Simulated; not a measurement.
# Na3F, a composed functional: a self-consistent calculation at fixed positions

Program: an electronic-structure code (development build), plane waves with its own PAW datasets. The cell is a known structure type with other elements put in, then strained and with its atoms displaced. It was generated, and needn't be a real material.

## Input

Lengths are in Å, energies in eV and positions fractional. Keys for the starting density, mixing and convergence are left out.

```yaml
crystal:
  lattice:
    - [3.952121, 0.037814, 0.10446]
    - [0.037814, 4.271178, -0.086062]
    - [0.10446, -0.086062, 4.238359]
  atoms:
    - { symbol: Na, position: [0.991404, 0.518196, 0.513162] }
    - { symbol: Na, position: [0.497597, 0.004412, 0.529619] }
    - { symbol: Na, position: [0.507279, 0.495453, 0.006204] }
    - { symbol: F, position: [0.998548, 0.013153, 0.024528] }
kpoints:
  mp_grid: { grid: [5, 4, 4], shift: [0.0, 0.0, 0.5] }
magnetization:
  spin_polarized: false
scf:
  occupations: { method: gaussian, width: 0.0143 }
  lower_state_search: "off"
hamiltonian:
  pseudopotentials: { kind: paw }
  xc: { exchange: r2scan, correlation: pbesol }
basis:
  ecutwfc: 500
```

## Result

- Free energy: -5282.6817 eV per cell, -1320.6704 eV per atom (its zero depends on the PAW datasets)
- Energy extrapolated to zero smearing: -5282.6817 eV per cell
- Valence electrons: 34
- k-points at the start of the run: 40
- Spin: not polarised

Electrons near each atom are the smooth valence density's integral over a sphere (radii in Å: Na 1.40, F 0.96). The spheres may overlap, only waves up to 11 Å⁻¹ are summed, and the values aren't ionic charges.

| Atom | Electrons |
|---|---|
| Na 1 | 8.38 |
| Na 2 | 8.34 |
| Na 3 | 8.34 |
| F 4 | 6.68 |

Long-wave Fourier components of the smooth valence density, as its integral over the cell times exp(-iG·r), in electrons:

| h k l | d, Å | Re | Im |
|---|---|---|---|
| 0 1 0 | 4.268 | -1.31 | -0.08 |
| 0 0 1 | 4.231 | -1.27 | 0.75 |
| 1 0 0 | 3.948 | -1.35 | 0.66 |
| 0 1 -1 | 3.069 | -0.75 | -1.30 |
| 1 0 1 | 2.964 | -0.98 | -1.19 |
| 0 1 1 | 2.945 | -1.01 | -1.15 |
| 1 1 0 | 2.927 | -0.87 | -0.04 |
| 1 -1 0 | 2.870 | -0.84 | -1.34 |
| 1 0 -1 | 2.815 | -1.06 | 1.35 |
| 1 -1 1 | 2.450 | 22.8 | -1.33 |
| 1 1 1 | 2.419 | 22.5 | -3.46 |
| 1 1 -1 | 2.396 | 22.6 | 1.68 |
| 1 -1 -1 | 2.306 | 21.7 | 3.69 |
| 0 2 0 | 2.134 | 20.8 | -1.96 |

This state isn't known to be the ground state.
